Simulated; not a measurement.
# As3V4, LDA with spin-orbit coupling: a self-consistent calculation at fixed positions

Program: an electronic-structure code (development build), plane waves with its own PAW datasets. The cell is a known structure type with other elements put in, at an estimated volume. It was generated, and needn't be a real material.

## Input

Lengths are in Å, energies in eV and positions fractional. Keys for the starting density, mixing and convergence are left out.

```yaml
crystal:
  lattice:
    - [0.606474, -3.581896, 0.0]
    - [0.0, 1.842287, -3.131097]
    - [10.880731, 0.0, 0.0]
  atoms:
    - { symbol: As, position: [0.0, 0.0, 0.0] }
    - { symbol: V, position: [0.7142, 0.8571, 0.4287], spin: 2, spin_axis: [1.0, 0.0, 0.0] }
    - { symbol: V, position: [0.2858, 0.1429, 0.5713], spin: 2, spin_axis: [1.0, 0.0, 0.0] }
    - { symbol: V, position: [0.4286, 0.7143, 0.8571], spin: 2, spin_axis: [1.0, 0.0, 0.0] }
    - { symbol: V, position: [0.5714, 0.2857, 0.1429], spin: 2, spin_axis: [1.0, 0.0, 0.0] }
    - { symbol: As, position: [0.1428, 0.5714, 0.2858] }
    - { symbol: As, position: [0.8572, 0.4286, 0.7142] }
kpoints:
  mp_grid: { grid: [6, 6, 2], shift: [0.0, 0.0, 0.0] }
magnetization:
  noncollinear: true
  spin_orbit: true
scf:
  occupations: { method: fermi_dirac }
hamiltonian:
  pseudopotentials: { kind: paw_fr }
  xc: lda
basis:
  ecutwfc: 420
```

## Result

- Free energy: -25762.6884 eV per cell, -3680.3841 eV per atom (its zero depends on the PAW datasets)
- Energy extrapolated to zero smearing: -25762.5390 eV per cell
- Valence electrons: 97
- k-points at the start of the run: 26
- Spin: spinor wavefunctions
- Total spin moment of the cell: about (3.0, 0.0, 0.0) μB

Electrons near each atom are the smooth valence density's integral over a sphere (radii in Å: As 1.40, V 1.40). The spheres may overlap, only waves up to 11 Å⁻¹ are summed, and the values aren't ionic charges. The spin moments are the program's own, under a smooth weight round each atom that overlaps its neighbours', so an atom can show some of a neighbour's spin and they needn't add up to the total.

| Atom | Electrons | Spin moment (x, y, z), μB |
|---|---|---|
| As 1 | 14.29 | -0.02, 0.00, 0.00 |
| V 2 | 12.15 | 0.09, 0.00, 0.00 |
| V 3 | 12.15 | 0.09, 0.00, 0.00 |
| V 4 | 12.11 | 1.24, 0.00, 0.00 |
| V 5 | 12.11 | 1.24, 0.00, 0.00 |
| As 6 | 14.26 | -0.01, 0.00, 0.00 |
| As 7 | 14.26 | -0.01, 0.00, 0.00 |

Long-wave Fourier components of the smooth valence density, as its integral over the cell times exp(-iG·r), in electrons:

| h k l | d, Å | Re | Im |
|---|---|---|---|
| 0 0 1 | 10.677 | 1.04 | 0.00 |
| 0 0 2 | 5.338 | -1.45 | 0.00 |
| 0 0 3 | 3.559 | 4.01 | 0.00 |
| 1 0 1 | 3.131 | -1.43 | 0.00 |
| 0 1 0 | 3.131 | -1.43 | 0.00 |
| 1 -1 0 | 3.131 | -1.43 | 0.00 |
| 1 0 0 | 3.087 | 3.94 | 0.00 |
| 0 1 1 | 3.087 | 3.94 | 0.00 |
| 1 -1 1 | 3.087 | 3.94 | 0.00 |
| 1 0 2 | 2.928 | 1.02 | 0.00 |
| 0 1 -1 | 2.928 | 1.02 | 0.00 |
| 1 -1 -1 | 2.928 | 1.02 | 0.00 |
| 1 0 -1 | 2.824 | 3.92 | 0.00 |
| 0 1 2 | 2.824 | 3.92 | 0.00 |

This state isn't known to be the ground state.
